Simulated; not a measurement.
# Cs2, PBE: a self-consistent calculation at fixed positions

Program: an electronic-structure code (development build), plane waves with its own PAW datasets. The cell is a known structure type with other elements put in, then strained and with its atoms displaced. It was generated, and needn't be a real material.

## Input

Lengths are in Å, energies in eV and positions fractional. Keys for the starting density, mixing and convergence are left out.

```yaml
crystal:
  lattice:
    - [4.451424, 0.006538, 0.04462]
    - [0.006538, 4.451076, -0.020388]
    - [0.04462, -0.020388, 4.492516]
  atoms:
    - { symbol: Cs, position: [0.974665, 0.013357, 0.006217] }
    - { symbol: Cs, position: [0.492711, 0.501974, 0.507718] }
kpoints:
  mp_grid: { grid: [4, 4, 4], shift: [0.0, 0.0, 0.5] }
magnetization:
  spin_polarized: false
scf:
  occupations: { method: fermi_dirac }
  lower_state_search: "off"
hamiltonian:
  pseudopotentials: { kind: paw }
  xc: pbe
basis:
  ecutwfc: 420
```

## Result

- Free energy: -11339.8685 eV per cell, -5669.9342 eV per atom (its zero depends on the PAW datasets)
- Energy extrapolated to zero smearing: -11339.8189 eV per cell
- Valence electrons: 18
- k-points at the start of the run: 32
- Spin: not polarised

Electrons near each atom are the smooth valence density's integral over a sphere (radii in Å: Cs 1.40). The spheres may overlap, only waves up to 11 Å⁻¹ are summed, and the values aren't ionic charges.

| Atom | Electrons |
|---|---|
| Cs 1 | 6.72 |
| Cs 2 | 6.72 |

Long-wave Fourier components of the smooth valence density, as its integral over the cell times exp(-iG·r), in electrons:

| h k l | d, Å | Re | Im |
|---|---|---|---|
| 0 0 1 | 4.492 | 0.00 | 0.05 |
| 0 1 0 | 4.451 | -0.02 | -0.37 |
| 1 0 0 | 4.451 | -0.06 | 0.58 |
| 1 0 1 | 3.194 | 6.56 | 0.39 |
| 0 1 -1 | 3.176 | 6.52 | -0.03 |
| 1 1 0 | 3.152 | 6.45 | 0.35 |
| 0 1 1 | 3.147 | 6.39 | -0.59 |
| 1 -1 0 | 3.142 | 6.32 | 0.96 |
| 1 0 -1 | 3.130 | 6.28 | 0.93 |
| 1 -1 1 | 2.600 | -0.04 | 0.40 |
| 1 1 1 | 2.590 | 0.00 | 0.10 |
| 1 1 -1 | 2.571 | -0.01 | 0.06 |
| 1 -1 -1 | 2.550 | -0.07 | 0.33 |
| 0 0 2 | 2.246 | 2.52 | -0.22 |

This state isn't known to be the ground state.
